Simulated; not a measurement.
# TeAu3O6, r2SCAN: a self-consistent calculation at fixed positions

Program: an electronic-structure code (development build), plane waves with its own PAW datasets. The cell is a known structure type with other elements put in, at an estimated volume. It was generated, and needn't be a real material.

## Input

Lengths are in Å, energies in eV and positions fractional. Keys for the starting density, mixing and convergence are left out.

```yaml
crystal:
  lattice:
    - [5.395929, 0.0, 0.0]
    - [-2.697964, 4.673014, 0.0]
    - [-2.697964, 1.557671, 4.848194]
  atoms:
    - { symbol: Te, position: [0.148, 0.852, 0.444] }
    - { symbol: Au, position: [0.648, 0.352, 0.944] }
    - { symbol: Au, position: [0.352, 0.648, 0.056] }
    - { symbol: O, position: [0.444, 0.25, 0.25] }
    - { symbol: O, position: [0.75, 0.944, 0.25] }
    - { symbol: O, position: [0.056, 0.556, 0.25] }
    - { symbol: Au, position: [0.852, 0.148, 0.556] }
    - { symbol: O, position: [0.556, 0.75, 0.75] }
    - { symbol: O, position: [0.25, 0.056, 0.75] }
    - { symbol: O, position: [0.944, 0.444, 0.75] }
kpoints:
  mp_grid: { grid: [4, 4, 4], shift: [0.0, 0.0, 0.5] }
magnetization:
  spin_polarized: false
scf:
  occupations: { method: cold, width: 0.1052 }
  lower_state_search: "off"
hamiltonian:
  pseudopotentials: { kind: paw }
  xc: r2scan
basis:
  ecutwfc: 500
```

## Result

- Free energy: -49879.8757 eV per cell, -4987.9876 eV per atom (its zero depends on the PAW datasets)
- Energy extrapolated to zero smearing: -49879.8721 eV per cell
- Valence electrons: 109
- k-points at the start of the run: 12
- Spin: not polarised

Electrons near each atom are the smooth valence density's integral over a sphere (radii in Å: Te 1.40, Au 1.40, O 0.95). The spheres may overlap, only waves up to 11 Å⁻¹ are summed, and the values aren't ionic charges.

| Atom | Electrons |
|---|---|
| Te 1 | 14.15 |
| Au 2 | 18.03 |
| Au 3 | 18.05 |
| O 4 | 5.67 |
| O 5 | 5.67 |
| O 6 | 5.67 |
| Au 7 | 18.04 |
| O 8 | 5.66 |
| O 9 | 5.66 |
| O 10 | 5.66 |

Long-wave Fourier components of the smooth valence density, as its integral over the cell times exp(-iG·r), in electrons:

| h k l | d, Å | Re | Im |
|---|---|---|---|
| 0 0 1 | 4.848 | 2.88 | 1.10 |
| 0 1 0 | 4.449 | -1.84 | -2.43 |
| 1 0 0 | 4.449 | -1.84 | 2.43 |
| 1 -1 -1 | 4.449 | -1.84 | -2.43 |
| 0 1 1 | 3.931 | -18.3 | 2.80 |
| 1 0 -1 | 3.931 | -18.3 | -2.80 |
| 1 -1 0 | 3.931 | -18.3 | 2.80 |
| 0 1 -1 | 2.870 | -32.8 | 1.27 |
| 1 0 1 | 2.870 | -32.8 | -1.27 |
| 1 -1 -2 | 2.870 | -32.8 | 1.27 |
| 1 1 0 | 2.698 | 28.2 | 0.04 |
| 1 -2 -1 | 2.698 | 28.2 | 0.04 |
| 2 -1 -1 | 2.698 | 28.2 | -0.04 |
| 0 1 2 | 2.470 | 0.10 | -1.88 |

This state isn't known to be the ground state.
